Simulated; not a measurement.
# Ga2W6C4, a composed functional: a self-consistent calculation at fixed positions

Program: an electronic-structure code (development build), plane waves with its own PAW datasets. The cell is a known structure type with other elements put in, then strained and with its atoms displaced. It was generated, and needn't be a real material.

## Input

Lengths are in Å, energies in eV and positions fractional. Keys for the starting density, mixing and convergence are left out.

```yaml
crystal:
  lattice:
    - [1.52591, 2.695477, 0.035475]
    - [-1.588242, 2.731465, 0.00693]
    - [0.16419, 0.140821, 18.483167]
  atoms:
    - { symbol: Ga, position: [0.065451, 0.023242, 0.249301] }
    - { symbol: Ga, position: [0.997894, 0.021321, 0.755405] }
    - { symbol: W, position: [0.364184, 0.314403, 0.363621] }
    - { symbol: W, position: [0.649543, 0.684144, 0.881989] }
    - { symbol: W, position: [0.295917, 0.322587, 0.132566] }
    - { symbol: W, position: [0.704663, 0.652367, 0.633284] }
    - { symbol: W, position: [0.08902, 0.975295, 0.002242] }
    - { symbol: W, position: [0.006111, 0.011044, 0.48426] }
    - { symbol: C, position: [0.648465, 0.639071, 0.069585] }
    - { symbol: C, position: [0.322395, 0.219274, 0.57207] }
    - { symbol: C, position: [0.631608, 0.706025, 0.432275] }
    - { symbol: C, position: [0.398782, 0.301189, 0.938] }
kpoints:
  mp_grid: { grid: [7, 7, 1], shift: [0.0, 0.0, 0.0] }
magnetization:
  spin_polarized: false
scf:
  occupations: { method: fermi_dirac }
  lower_state_search: "off"
hamiltonian:
  pseudopotentials: { kind: paw }
  xc: { exchange: r2scan, correlation: pbe }
basis:
  ecutwfc: 500
```

## Result

- Free energy: -70953.3423 eV per cell, -5912.7785 eV per atom (its zero depends on the PAW datasets)
- Energy extrapolated to zero smearing: -70953.2376 eV per cell
- Valence electrons: 126
- k-points at the start of the run: 25
- Spin: not polarised

Electrons near each atom are the smooth valence density's integral over a sphere (radii in Å: Ga 1.40, W 1.40, C 1.06). The spheres may overlap, only waves up to 11 Å⁻¹ are summed, and the values aren't ionic charges.

| Atom | Electrons |
|---|---|
| Ga 1 | 12.24 |
| Ga 2 | 12.02 |
| W 3 | 12.60 |
| W 4 | 12.87 |
| W 5 | 12.66 |
| W 6 | 12.65 |
| W 7 | 13.09 |
| W 8 | 13.02 |
| C 9 | 4.29 |
| C 10 | 4.14 |
| C 11 | 4.42 |
| C 12 | 4.41 |

Long-wave Fourier components of the smooth valence density, as its integral over the cell times exp(-iG·r), in electrons:

| h k l | d, Å | Re | Im |
|---|---|---|---|
| 0 0 1 | 18.479 | 1.82 | -2.70 |
| 0 0 2 | 9.240 | 7.48 | 2.48 |
| 0 0 3 | 6.160 | 2.53 | -1.09 |
| 0 0 4 | 4.620 | -0.78 | 5.32 |
| 0 0 5 | 3.696 | -0.44 | -1.70 |
| 0 0 6 | 3.080 | -7.09 | 6.47 |
| 0 1 0 | 2.728 | 16.1 | -2.83 |
| 1 1 0 | 2.713 | 8.95 | -10.8 |
| 0 1 -1 | 2.702 | 12.5 | 2.33 |
| 0 1 1 | 2.695 | -14.7 | 1.38 |
| 1 1 1 | 2.690 | 9.43 | -1.88 |
| 1 1 -1 | 2.678 | -8.07 | -2.85 |
| 1 0 0 | 2.674 | 11.2 | -6.60 |
| 1 0 1 | 2.655 | -18.2 | -3.11 |

This state isn't known to be the ground state.
